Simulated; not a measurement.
# MgO2Nb, PBE: a self-consistent calculation at fixed positions

Program: an electronic-structure code (development build), plane waves with its own PAW datasets. The system is an isolated atom, molecule or cluster in a periodic box.

## Input

Lengths are in Å, energies in eV and positions fractional. Keys for the starting density, mixing and convergence are left out.

```yaml
crystal:
  lattice:
    - [12.816279, 0.0, 0.0]
    - [0.0, 11.639198, 0.0]
    - [0.0, 0.0, 12.380884]
  atoms:
    - { symbol: Mg, position: [0.368621433, 0.594099586, 0.618415344] }
    - { symbol: O, position: [0.509232501, 0.509857408, 0.57428908] }
    - { symbol: Nb, position: [0.631378567, 0.424159438, 0.534600057], spin: 1.23 }
    - { symbol: O, position: [0.57727001, 0.405900414, 0.381584656] }
kpoints:
  mp_grid: { grid: [1, 1, 1], shift: [0.0, 0.0, 0.0] }
magnetization:
  spin_polarized: true
scf:
  occupations: { method: fermi_dirac }
hamiltonian:
  pseudopotentials: { kind: paw }
  xc: pbe
total_charge: 1
basis:
  ecutwfc: 420
```

## Result

- Free energy: -7601.0078 eV per cell, -1900.2519 eV per atom (its zero depends on the PAW datasets)
- Energy extrapolated to zero smearing: -7600.9809 eV per cell
- Valence electrons: 34
- k-points at the start of the run: 1
- Spin: collinear
- Total spin moment of the cell: about 2.0 μB

Electrons near each atom are the smooth valence density's integral over a sphere (radii in Å: Mg 1.40, O 0.95, Nb 1.40). The spheres may overlap, only waves up to 11 Å⁻¹ are summed, and the values aren't ionic charges. The spin moments are the program's own, from other spheres that don't overlap.

| Atom | Electrons | Spin moment, μB |
|---|---|---|
| Mg 1 | 8.61 | 0.13 |
| O 2 | 5.58 | -0.04 |
| Nb 3 | 11.23 | 0.47 |
| O 4 | 5.35 | -0.24 |

Long-wave Fourier components of the smooth valence density, as its integral over the cell times exp(-iG·r), in electrons:

| h k l | d, Å | Re | Im |
|---|---|---|---|
| 1 0 0 | 12.816 | -25.9 | 5.00 |
| 0 0 1 | 12.381 | -28.1 | 7.19 |
| 0 1 0 | 11.639 | -29.1 | -3.22 |
| 1 0 1 | 8.905 | 25.8 | -10.4 |
| 1 0 -1 | 8.905 | 16.8 | -0.70 |
| 1 1 0 | 8.616 | 31.1 | -1.73 |
| 1 -1 0 | 8.616 | 13.5 | -7.24 |
| 0 1 1 | 8.480 | 19.4 | -2.98 |
| 0 1 -1 | 8.480 | 28.9 | 9.81 |
| 1 1 1 | 7.072 | -25.5 | 8.72 |
| 1 1 -1 | 7.072 | -25.7 | -4.36 |
| 1 -1 1 | 7.072 | -18.5 | 9.92 |
| 1 -1 -1 | 7.072 | -4.15 | 5.22 |
| 2 0 0 | 6.408 | 7.87 | -7.46 |

This state isn't known to be the ground state.
